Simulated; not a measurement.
# Ir2Ni4, HSE06: a self-consistent calculation at fixed positions

Program: an electronic-structure code (development build), plane waves with its own PAW datasets. The cell is a known structure type with other elements put in, at an estimated volume. It was generated, and needn't be a real material.

## Input

Lengths are in Å, energies in eV and positions fractional. Keys for the starting density, mixing and convergence are left out.

```yaml
crystal:
  lattice:
    - [1.90028, 3.291379, 0.0]
    - [-1.90028, 3.291379, 0.0]
    - [0.0, 0.0, 4.902288]
  atoms:
    - { symbol: Ir, position: [0.3333, 0.3334, 0.75] }
    - { symbol: Ir, position: [0.6666, 0.6667, 0.25] }
    - { symbol: Ni, position: [0.0, 0.0, 0.0] }
    - { symbol: Ni, position: [0.0, 0.0, 0.5] }
    - { symbol: Ni, position: [0.3333, 0.3334, 0.25] }
    - { symbol: Ni, position: [0.6666, 0.6667, 0.75] }
kpoints:
  mp_grid: { grid: [3, 3, 2], shift: [0, 0, 0] }
magnetization:
  spin_polarized: false
scf:
  occupations: { method: fermi_dirac }
hamiltonian:
  pseudopotentials: { kind: paw }
  xc: hse06
basis:
  ecutwfc: 420
```

## Result

The hybrid ran on the mesh above. Its free energy and density were then corrected to a 6×6×4 mesh, by adding the change that a PBE run showed between the two meshes.

- Free energy: -47220.3216 eV per cell, -7870.0536 eV per atom (its zero depends on the PAW datasets)
- Valence electrons: 106
- k-points at the start of the run: 8
- Spin: not polarised

Electrons near each atom are the smooth valence density's integral over a sphere (radii in Å: Ir 1.40, Ni 1.38). The spheres may overlap, only waves up to 11 Å⁻¹ are summed, and the values aren't ionic charges.

| Atom | Electrons |
|---|---|
| Ir 1 | 16.75 |
| Ir 2 | 16.75 |
| Ni 3 | 18.57 |
| Ni 4 | 18.57 |
| Ni 5 | 19.25 |
| Ni 6 | 19.25 |

Long-wave Fourier components of the smooth valence density, as its integral over the cell times exp(-iG·r), in electrons:

| h k l | d, Å | Re | Im |
|---|---|---|---|
| 0 1 0 | 3.291 | 3.42 | 0.01 |
| 1 0 0 | 3.291 | 3.42 | -0.01 |
| 1 1 0 | 3.291 | 3.43 | 0.00 |
| 0 1 1 | 2.733 | -6.95 | 0.00 |
| 0 1 -1 | 2.733 | 6.95 | 0.00 |
| 1 0 1 | 2.733 | -6.95 | 0.00 |
| 1 0 -1 | 2.733 | 6.95 | 0.00 |
| 1 1 1 | 2.733 | 6.96 | 0.00 |
| 1 1 -1 | 2.733 | -6.96 | 0.00 |
| 0 0 2 | 2.451 | -15.5 | 0.00 |
| 0 1 2 | 1.966 | 36.5 | 0.00 |
| 0 1 -2 | 1.966 | 36.5 | 0.00 |
| 1 0 2 | 1.966 | 36.5 | 0.00 |
| 1 0 -2 | 1.966 | 36.5 | 0.00 |

This state isn't known to be the ground state.
